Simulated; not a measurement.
# Bi4Th2, a composed functional: a self-consistent calculation at fixed positions

Program: an electronic-structure code (development build), plane waves with its own PAW datasets. The cell is disordered. It was generated, and needn't be a real material.

## Input

Lengths are in Å, energies in eV and positions fractional. Keys for the starting density, mixing and convergence are left out.

```yaml
crystal:
  lattice:
    - [6.840413, -0.114819, 0.646195]
    - [-0.111906, 5.420692, -0.58732]
    - [1.041087, -0.464843, 5.337243]
  atoms:
    - { symbol: Bi, position: [0.72053, 0.13656, 0.344702] }
    - { symbol: Bi, position: [0.556567, 0.878981, 0.736998] }
    - { symbol: Bi, position: [0.056977, 0.928352, 0.915513] }
    - { symbol: Bi, position: [0.285986, 0.388636, 0.744364] }
    - { symbol: Th, position: [0.03524, 0.59322, 0.362602] }
    - { symbol: Th, position: [0.578425, 0.572159, 0.14799] }
kpoints:
  mp_grid: { grid: [3, 4, 4], shift: [0.0, 0.5, 0.5] }
magnetization:
  spin_polarized: false
scf:
  occupations: { method: gaussian, width: 0.2528 }
  lower_state_search: "off"
hamiltonian:
  pseudopotentials: { kind: paw }
  xc: { exchange: { pbe: 0.61, rpw86: 0.39 }, correlation: lyp }
basis:
  ecutwfc: 420
```

## Result

- Free energy: -76159.1140 eV per cell, -12693.1857 eV per atom (its zero depends on the PAW datasets)
- Energy extrapolated to zero smearing: -76159.0275 eV per cell
- Valence electrons: 84
- k-points at the start of the run: 24
- Spin: not polarised

Electrons near each atom are the smooth valence density's integral over a sphere (radii in Å: Bi 1.40, Th 1.40). The spheres may overlap, only waves up to 11 Å⁻¹ are summed, and the values aren't ionic charges.

| Atom | Electrons |
|---|---|
| Bi 1 | 13.16 |
| Bi 2 | 13.08 |
| Bi 3 | 13.03 |
| Bi 4 | 13.00 |
| Th 5 | 8.57 |
| Th 6 | 8.62 |

Long-wave Fourier components of the smooth valence density, as the integral over the cell of the density times exp(-iG·r), in electrons:

| h k l | d, Å | Re | Im |
|---|---|---|---|
| 1 0 0 | 6.590 | -4.42 | 2.41 |
| 0 1 0 | 5.350 | 4.11 | 4.78 |
| 0 0 1 | 5.140 | 1.78 | 7.45 |
| 1 0 1 | 4.748 | 22.8 | -12.8 |
| 1 1 0 | 4.170 | 1.84 | 13.8 |
| 1 -1 0 | 4.137 | 2.39 | 10.9 |
| 0 1 -1 | 4.114 | 8.43 | 0.21 |
| 1 -1 1 | 3.891 | 8.93 | 5.02 |
| 1 0 -1 | 3.595 | -13.0 | -0.71 |
| 0 1 1 | 3.400 | -0.83 | 11.9 |
| 2 0 0 | 3.295 | 3.74 | -16.4 |
| 1 1 1 | 3.287 | 9.14 | -19.2 |
| 2 0 1 | 3.212 | 6.50 | 0.11 |
| 1 1 -1 | 3.192 | 8.00 | 4.42 |

This state isn't known to be the ground state.
